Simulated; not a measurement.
# Ni4Ir2, HSE06: a self-consistent calculation at fixed positions

Program: an electronic-structure code (development build), plane waves with its own PAW datasets. The cell is a known structure type with other elements put in, at an estimated volume. It was generated, and needn't be a real material.

## Input

Lengths are in Å, energies in eV and positions fractional. Keys for the starting density, mixing and convergence are left out.

```yaml
crystal:
  lattice:
    - [0.0, 4.10779, 0.0]
    - [4.10779, 0.0, 0.0]
    - [2.053895, 2.053895, -3.912181]
  atoms:
    - { symbol: Ni, position: [0.258, 0.258, 0.484] }
    - { symbol: Ni, position: [0.008, 0.508, 0.984] }
    - { symbol: Ni, position: [0.492, 0.992, 0.016] }
    - { symbol: Ni, position: [0.742, 0.742, 0.516] }
    - { symbol: Ir, position: [0.0, 0.0, 0.0] }
    - { symbol: Ir, position: [0.75, 0.25, 0.5] }
kpoints:
  mp_grid: { grid: [3, 3, 3], shift: [0, 0, 0] }
magnetization:
  spin_polarized: false
scf:
  occupations: { method: fermi_dirac }
hamiltonian:
  pseudopotentials: { kind: paw }
  xc: hse06
basis:
  ecutwfc: 420
```

## Result

The hybrid ran on the mesh above. Its free energy and density were then corrected to a 5×5×5 mesh, by adding the change that a PBE run showed between the two meshes.

- Free energy: -47205.8970 eV per cell, -7867.6495 eV per atom (its zero depends on the PAW datasets)
- Valence electrons: 106
- k-points at the start of the run: 6
- Spin: not polarised

Electrons near each atom are the smooth valence density's integral over a sphere (radii in Å: Ni 1.38, Ir 1.40). The spheres may overlap, only waves up to 11 Å⁻¹ are summed, and the values aren't ionic charges.

| Atom | Electrons |
|---|---|
| Ni 1 | 19.61 |
| Ni 2 | 19.61 |
| Ni 3 | 19.61 |
| Ni 4 | 19.61 |
| Ir 5 | 18.07 |
| Ir 6 | 18.07 |

Long-wave Fourier components of the smooth valence density, as its integral over the cell times exp(-iG·r), in electrons:

| h k l | d, Å | Re | Im |
|---|---|---|---|
| 0 1 0 | 3.637 | 10.2 | -10.2 |
| 0 1 1 | 3.637 | 10.2 | 10.2 |
| 1 0 0 | 3.637 | 10.2 | 10.2 |
| 1 0 1 | 3.637 | 10.2 | -10.2 |
| 1 1 0 | 2.332 | -32.4 | 0.00 |
| 1 1 2 | 2.332 | -32.4 | 0.00 |
| 1 -1 1 | 2.332 | -32.4 | 0.00 |
| 1 -1 -1 | 2.332 | -32.4 | 0.00 |
| 0 1 2 | 2.202 | 10.0 | -10.0 |
| 0 1 -1 | 2.202 | 10.0 | 10.0 |
| 1 0 2 | 2.202 | 10.0 | 10.0 |
| 1 0 -1 | 2.202 | 10.0 | -10.0 |
| 0 2 1 | 2.054 | 55.0 | 0.00 |
| 2 0 1 | 2.054 | 55.0 | 0.00 |

This state isn't known to be the ground state.
